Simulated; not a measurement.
# Os6Si6Sm3, r2SCAN: a self-consistent calculation at fixed positions

Program: an electronic-structure code (development build), plane waves with its own PAW datasets. The cell is a slab in vacuum. It was generated, and needn't be a real material.

## Input

Lengths are in Å, energies in eV and positions fractional. Keys for the starting density, mixing and convergence are left out.

```yaml
crystal:
  lattice:
    - [5.757878, 0.0, 0.0]
    - [1.305465, 3.935172, 0.0]
    - [0.0, 0.0, 22.010164]
  atoms:
    - { symbol: Os, position: [0.585854, 0.676255, 0.063254] }
    - { symbol: Os, position: [0.843601, 0.604465, 0.239027] }
    - { symbol: Os, position: [0.09831, 0.571235, 0.405635] }
    - { symbol: Os, position: [0.693516, 0.188638, 0.145802] }
    - { symbol: Os, position: [0.970049, 0.111839, 0.316288] }
    - { symbol: Os, position: [0.242332, 0.956094, 0.499027] }
    - { symbol: Si, position: [0.908961, 0.568821, 0.137736] }
    - { symbol: Si, position: [0.17192, 0.501914, 0.309407] }
    - { symbol: Si, position: [0.46309, 0.353474, 0.470334] }
    - { symbol: Si, position: [0.361838, 0.306243, 0.087417] }
    - { symbol: Si, position: [0.631171, 0.189426, 0.248043] }
    - { symbol: Si, position: [0.928025, 0.084212, 0.436214] }
    - { symbol: Sm, position: [0.984734, 0.989823, 0.025153] }
    - { symbol: Sm, position: [0.218837, 0.88304, 0.192044] }
    - { symbol: Sm, position: [0.539114, 0.823672, 0.355764] }
kpoints:
  mp_grid: { grid: [4, 5, 1], shift: [0.5, 0.5, 0.0] }
magnetization:
  spin_polarized: false
scf:
  occupations: { method: fermi_dirac }
  lower_state_search: standard
hamiltonian:
  pseudopotentials: { kind: paw }
  xc: r2scan
basis:
  ecutwfc: 500
```

## Result

- Free energy: -96980.0270 eV per cell, -6465.3351 eV per atom (its zero depends on the PAW datasets)
- Energy extrapolated to zero smearing: -96979.7164 eV per cell
- Valence electrons: 168
- k-points at the start of the run: 10
- Spin: not polarised

Electrons near each atom are the smooth valence density's integral over a sphere (radii in Å: Os 1.40, Si 1.40, Sm 1.40). The spheres may overlap, only waves up to 11 Å⁻¹ are summed, and the values aren't ionic charges.

| Atom | Electrons |
|---|---|
| Os 1 | 14.95 |
| Os 2 | 15.37 |
| Os 3 | 15.31 |
| Os 4 | 15.38 |
| Os 5 | 15.22 |
| Os 6 | 14.85 |
| Si 7 | 4.28 |
| Si 8 | 4.47 |
| Si 9 | 3.46 |
| Si 10 | 3.88 |
| Si 11 | 4.15 |
| Si 12 | 4.20 |
| Sm 13 | 13.67 |
| Sm 14 | 13.77 |
| Sm 15 | 13.69 |

Long-wave Fourier components of the smooth valence density, as the integral over the cell of the density times exp(-iG·r), in electrons:

| h k l | d, Å | Re | Im |
|---|---|---|---|
| 0 0 1 | 22.010 | -1.56 | -102 |
| 0 0 2 | 11.005 | 2.49 | -2.84 |
| 0 0 3 | 7.337 | -0.03 | -25.6 |
| 0 0 4 | 5.503 | 4.64 | -7.01 |
| 1 0 0 | 5.465 | 18.4 | 3.41 |
| 1 0 1 | 5.304 | 5.34 | 15.0 |
| 1 0 -1 | 5.304 | -19.6 | 40.2 |
| 1 0 2 | 4.895 | 7.21 | -3.71 |
| 1 0 -2 | 4.895 | -19.4 | -32.0 |
| 0 0 5 | 4.402 | 2.90 | -5.51 |
| 1 0 3 | 4.383 | 7.88 | 24.3 |
| 1 0 -3 | 4.383 | 12.1 | 2.54 |
| 0 1 0 | 3.935 | 19.8 | 19.7 |
| 1 0 4 | 3.877 | 30.6 | -2.62 |

This state isn't known to be the ground state. Spin polarisation was switched off, and a magnetic state may lie much lower.
